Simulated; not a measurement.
# Bi4Cl4S4, PBE: a self-consistent calculation at fixed positions

Program: an electronic-structure code (development build), plane waves with its own PAW datasets. The cell is strained, with displaced atoms. It was generated, and needn't be a real material.

## Input

Lengths are in Å, energies in eV and positions fractional. Keys for the starting density, mixing and convergence are left out.

```yaml
crystal:
  lattice:
    - [7.517257, 0.015117, -0.022449]
    - [0.019377, 9.629477, -0.00934]
    - [-0.011662, -0.003785, 3.881593]
  atoms:
    - { symbol: Bi, position: [0.153803, 0.143643, 0.213356] }
    - { symbol: Bi, position: [0.86333, 0.845009, 0.743608] }
    - { symbol: Bi, position: [0.61468, 0.388825, 0.243926] }
    - { symbol: Bi, position: [0.355646, 0.631405, 0.796031] }
    - { symbol: Cl, position: [0.510444, 0.817717, 0.298345] }
    - { symbol: Cl, position: [0.49999, 0.223434, 0.758176] }
    - { symbol: Cl, position: [0.996683, 0.71729, 0.25239] }
    - { symbol: Cl, position: [0.007035, 0.285365, 0.730384] }
    - { symbol: S, position: [0.767792, 0.056381, 0.192573] }
    - { symbol: S, position: [0.222292, 0.969148, 0.77447] }
    - { symbol: S, position: [0.271226, 0.463903, 0.250828] }
    - { symbol: S, position: [0.747476, 0.545654, 0.746004] }
kpoints:
  mp_grid: { grid: [3, 2, 5], shift: [0.5, 0.5, 0.0] }
magnetization:
  spin_polarized: false
scf:
  occupations: { method: fermi_dirac }
  lower_state_search: "off"
hamiltonian:
  pseudopotentials: { kind: paw }
  xc: pbe
basis:
  ecutwfc: 420
```

## Result

- Free energy: -57515.7138 eV per cell, -4792.9762 eV per atom (its zero depends on the PAW datasets)
- Energy extrapolated to zero smearing: -57515.7114 eV per cell
- Valence electrons: 112
- k-points at the start of the run: 15
- Spin: not polarised

Electrons near each atom are the smooth valence density's integral over a sphere (radii in Å: Bi 1.40, Cl 1.28, S 1.32). The spheres may overlap, only waves up to 11 Å⁻¹ are summed, and the values aren't ionic charges.

| Atom | Electrons |
|---|---|
| Bi 1 | 12.75 |
| Bi 2 | 12.68 |
| Bi 3 | 12.73 |
| Bi 4 | 12.67 |
| Cl 5 | 6.19 |
| Cl 6 | 6.26 |
| Cl 7 | 6.35 |
| Cl 8 | 6.29 |
| S 9 | 5.15 |
| S 10 | 5.33 |
| S 11 | 5.36 |
| S 12 | 5.27 |

Long-wave Fourier components of the smooth valence density, as its integral over the cell times exp(-iG·r), in electrons:

| h k l | d, Å | Re | Im |
|---|---|---|---|
| 0 1 0 | 9.629 | -2.53 | 0.80 |
| 1 0 0 | 7.517 | -1.21 | -2.11 |
| 1 1 0 | 5.937 | 13.3 | 1.36 |
| 1 -1 0 | 5.914 | 21.0 | -2.61 |
| 0 2 0 | 4.815 | -8.95 | 0.18 |
| 1 2 0 | 4.062 | -27.0 | -2.78 |
| 1 -2 0 | 4.047 | 16.8 | 2.91 |
| 0 0 1 | 3.881 | 4.94 | 0.27 |
| 2 0 0 | 3.759 | -1.75 | -0.08 |
| 0 1 -1 | 3.603 | 14.4 | -1.55 |
| 0 1 1 | 3.598 | -13.6 | -1.53 |
| 2 1 0 | 3.506 | -27.0 | -1.61 |
| 2 -1 0 | 3.497 | 24.2 | 0.34 |
| 1 0 -1 | 3.457 | 0.85 | -5.92 |

This state isn't known to be the ground state.
